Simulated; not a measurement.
# WBr6Cs2Cl, a composed functional: a self-consistent calculation at fixed positions

Program: an electronic-structure code (development build), plane waves with its own PAW datasets. The cell is a crystal's, with a point defect. It was generated, and needn't be a real material.

## Input

Lengths are in Å, energies in eV and positions fractional. Keys for the starting density, mixing and convergence are left out.

```yaml
crystal:
  lattice:
    - [-0.009538, 5.546763, 5.517708]
    - [5.504791, 0.004416, 5.503754]
    - [5.521228, 5.549247, -0.012021]
  atoms:
    - { symbol: W, position: [0.031401, 0.984596, 0.98712] }
    - { symbol: Br, position: [0.748433, 0.236586, 0.270775] }
    - { symbol: Br, position: [0.206095, 0.753492, 0.28142] }
    - { symbol: Br, position: [0.253816, 0.758641, 0.758868] }
    - { symbol: Br, position: [0.759736, 0.241539, 0.756524] }
    - { symbol: Br, position: [0.208868, 0.285647, 0.77101] }
    - { symbol: Br, position: [0.746305, 0.771927, 0.244988] }
    - { symbol: Cs, position: [0.247671, 0.276009, 0.217029] }
    - { symbol: Cs, position: [0.712545, 0.771558, 0.763139] }
    - { symbol: Cl, position: [0.51572, 0.397607, 0.535334] }
kpoints:
  mp_grid: { grid: [2, 2, 2], shift: [0, 0, 0] }
magnetization:
  spin_polarized: false
scf:
  occupations: { method: fermi_dirac, width: 0.0186 }
hamiltonian:
  pseudopotentials: { kind: paw }
  xc:
    exchange: pbe
    correlation: pbe
    exx: { coeff: 0.302, omega: 0.326 }
total_charge: 2
basis:
  ecutwfc: 420
```

## Result

The hybrid ran on the mesh above. Its free energy and density were then corrected to a 3×3×3 mesh, by adding the change that a PBE run showed between the two meshes.

- Free energy: -39545.3775 eV per cell, -3954.5377 eV per atom (its zero depends on the PAW datasets)
- Valence electrons: 79
- k-points at the start of the run: 8
- Spin: not polarised

Electrons near each atom are the smooth valence density's integral over a sphere (radii in Å: W 1.40, Br 1.40, Cs 1.40, Cl 1.28). The spheres may overlap, only waves up to 11 Å⁻¹ are summed, and the values aren't ionic charges.

| Atom | Electrons |
|---|---|
| W 1 | 11.63 |
| Br 2 | 5.95 |
| Br 3 | 5.94 |
| Br 4 | 5.98 |
| Br 5 | 5.94 |
| Br 6 | 5.96 |
| Br 7 | 5.92 |
| Cs 8 | 6.65 |
| Cs 9 | 6.65 |
| Cl 10 | 6.12 |

Long-wave Fourier components of the smooth valence density, as its integral over the cell times exp(-iG·r), in electrons:

| h k l | d, Å | Re | Im |
|---|---|---|---|
| 0 0 1 | 6.394 | 7.40 | 2.29 |
| 1 0 0 | 6.390 | 7.08 | -1.23 |
| 1 1 1 | 6.375 | 6.82 | -2.07 |
| 0 1 0 | 6.368 | 7.39 | -2.31 |
| 1 0 1 | 5.546 | 14.5 | -5.32 |
| 0 1 1 | 5.518 | 13.9 | 2.62 |
| 1 1 0 | 5.517 | 13.8 | 3.93 |
| 1 1 2 | 3.914 | 14.2 | 3.23 |
| 2 1 1 | 3.912 | 14.1 | -1.46 |
| 1 0 -1 | 3.910 | 13.6 | -1.82 |
| 0 1 -1 | 3.910 | 12.4 | 2.52 |
| 1 -1 0 | 3.909 | 12.0 | -1.22 |
| 1 2 1 | 3.892 | 12.6 | 6.35 |
| 1 0 2 | 3.343 | 3.07 | 1.51 |

This state isn't known to be the ground state.
